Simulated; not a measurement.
# S2Au3Cs, PBE: a self-consistent calculation at fixed positions

Program: an electronic-structure code (development build), plane waves with its own PAW datasets. The cell is a known structure type with other elements put in, at an estimated volume, with no exact symmetry. It was generated, and needn't be a real material.

## Input

Lengths are in Å, energies in eV and positions fractional. Keys for the starting density, mixing and convergence are left out.

```yaml
crystal:
  lattice:
    - [6.48803394, 0.13176368, -0.09443446]
    - [-3.12990613, 5.4886683, 0.06429184]
    - [-0.07747519, 0.01617515, 5.33508077]
  atoms:
    - { symbol: S, position: [0.664552, 0.327268, 0.298532] }
    - { symbol: S, position: [0.318168, 0.642025, 0.712282] }
    - { symbol: Au, position: [0.493705, 0.99871, 0.0047] }
    - { symbol: Au, position: [0.995488, 0.49657, 0.011235] }
    - { symbol: Au, position: [0.528194, 0.495916, 0.006867] }
    - { symbol: Cs, position: [0.005352, 0.989432, 0.488169] }
kpoints:
  mp_grid: { grid: [3, 3, 4], shift: [0.5, 0.5, 0.0] }
magnetization:
  spin_polarized: false
scf:
  occupations: { method: methfessel_paxton, width: 0.2566 }
  lower_state_search: "off"
hamiltonian:
  pseudopotentials: { kind: paw }
  xc: pbe
basis:
  ecutwfc: 420
```

## Result

- Free energy: -46925.5090 eV per cell, -7820.9182 eV per atom (its zero depends on the PAW datasets)
- Energy extrapolated to zero smearing: -46925.5090 eV per cell
- Valence electrons: 78
- k-points at the start of the run: 19
- Spin: not polarised

Electrons near each atom are the smooth valence density's integral over a sphere (radii in Å: S 1.32, Au 1.40, Cs 1.40). The spheres may overlap, only waves up to 11 Å⁻¹ are summed, and the values aren't ionic charges.

| Atom | Electrons |
|---|---|
| S 1 | 5.44 |
| S 2 | 5.25 |
| Au 3 | 17.76 |
| Au 4 | 17.77 |
| Au 5 | 17.89 |
| Cs 6 | 6.67 |

Long-wave Fourier components of the smooth valence density, as the integral over the cell of the density times exp(-iG·r), in electrons:

| h k l | d, Å | Re | Im |
|---|---|---|---|
| 1 0 0 | 5.700 | -14.4 | 2.24 |
| 0 1 0 | 5.551 | -15.3 | -0.71 |
| 1 -1 0 | 5.500 | -15.1 | -4.31 |
| 0 0 1 | 5.333 | 39.8 | -2.67 |
| 1 0 -1 | 3.938 | -23.9 | 2.35 |
| 1 -1 -1 | 3.884 | -11.6 | -3.46 |
| 0 1 1 | 3.859 | -23.1 | -0.30 |
| 1 0 1 | 3.852 | -11.1 | 2.31 |
| 0 1 -1 | 3.833 | -11.6 | -0.79 |
| 1 -1 1 | 3.776 | -23.5 | -2.05 |
| 1 1 0 | 3.272 | -3.45 | -2.13 |
| 2 -1 0 | 3.241 | -2.43 | 4.70 |
| 1 -2 0 | 3.159 | -3.20 | 0.99 |
| 2 0 0 | 2.850 | 32.8 | -2.81 |

This state isn't known to be the ground state.
